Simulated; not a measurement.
# Co2F4, a composed functional: a self-consistent calculation at fixed positions

Program: an electronic-structure code (development build), plane waves with its own PAW datasets. The cell is strained, with displaced atoms. It was generated, and needn't be a real material. It carries a charge of -2 e.

## Input

Lengths are in Å, energies in eV and positions fractional. Keys for the starting density, mixing and convergence are left out.

```yaml
crystal:
  lattice:
    - [4.840615, 0.009637, -0.088103]
    - [0.009637, 4.715771, 0.113575]
    - [-0.059665, 0.076915, 3.188877]
  atoms:
    - { symbol: Co, position: [0.994176, 0.965461, 0.014247], spin: 3.0 }
    - { symbol: Co, position: [0.504588, 0.486649, 0.539692], spin: -3.0 }
    - { symbol: F, position: [0.328649, 0.262826, 0.027689] }
    - { symbol: F, position: [0.196045, 0.809741, 0.467367] }
    - { symbol: F, position: [0.715323, 0.696943, 0.963731] }
    - { symbol: F, position: [0.792015, 0.215342, 0.501083] }
kpoints:
  mp_grid: { grid: [2, 2, 3], shift: [0, 0, 0] }
magnetization:
  spin_polarized: true
scf:
  occupations: { method: cold, width: 0.0227 }
hamiltonian:
  pseudopotentials: { kind: paw }
  xc: { preset: r2scan0, exx: 0.378 }
total_charge: -2
basis:
  ecutwfc: 500
```

## Result

The hybrid ran on the mesh above. Its free energy and density were then corrected to a 4×4×6 mesh, by adding the change that an r2SCAN run showed between the two meshes.

- Free energy: -13479.6358 eV per cell, -2246.6060 eV per atom (its zero depends on the PAW datasets)
- Valence electrons: 64
- k-points at the start of the run: 8
- Spin: collinear
- Total spin moment of the cell: about 0.0 μB

Electrons near each atom are the smooth valence density's integral over a sphere (radii in Å: Co 1.39, F 0.96). The spheres may overlap, only waves up to 11 Å⁻¹ are summed, and the values aren't ionic charges. The spin moments are the program's own, from other spheres that don't overlap.

| Atom | Electrons | Spin moment, μB |
|---|---|---|
| Co 1 | 17.26 | 1.72 |
| Co 2 | 17.04 | -1.76 |
| F 3 | 6.85 | -0.02 |
| F 4 | 6.89 | 0.02 |
| F 5 | 6.90 | -0.01 |
| F 6 | 6.87 | 0.01 |

Long-wave Fourier components of the smooth valence density, as the integral over the cell of the density times exp(-iG·r), in electrons:

| h k l | d, Å | Re | Im |
|---|---|---|---|
| 1 0 0 | 4.838 | -0.64 | 1.74 |
| 0 1 0 | 4.712 | 0.84 | 1.29 |
| 1 1 0 | 3.385 | 28.2 | 3.76 |
| 1 -1 0 | 3.366 | 28.1 | -8.06 |
| 0 0 1 | 3.184 | 0.26 | 1.25 |
| 1 0 -1 | 2.706 | 20.3 | 4.59 |
| 0 1 1 | 2.700 | 18.0 | -1.13 |
| 1 0 1 | 2.616 | 14.0 | -3.86 |
| 0 1 -1 | 2.581 | 18.5 | 8.14 |
| 2 0 0 | 2.419 | 7.71 | 1.59 |
| 1 -1 -1 | 2.386 | 17.6 | -5.19 |
| 0 2 0 | 2.356 | 4.98 | 5.62 |
| 1 1 1 | 2.329 | -16.0 | 3.33 |
| 1 1 -1 | 2.309 | -18.0 | 2.05 |

This state isn't known to be the ground state. The atoms' spin moments are those before the correction to the finer mesh. A hybrid can settle in a wrong state on a partly filled d or f shell, so these values are doubtful.
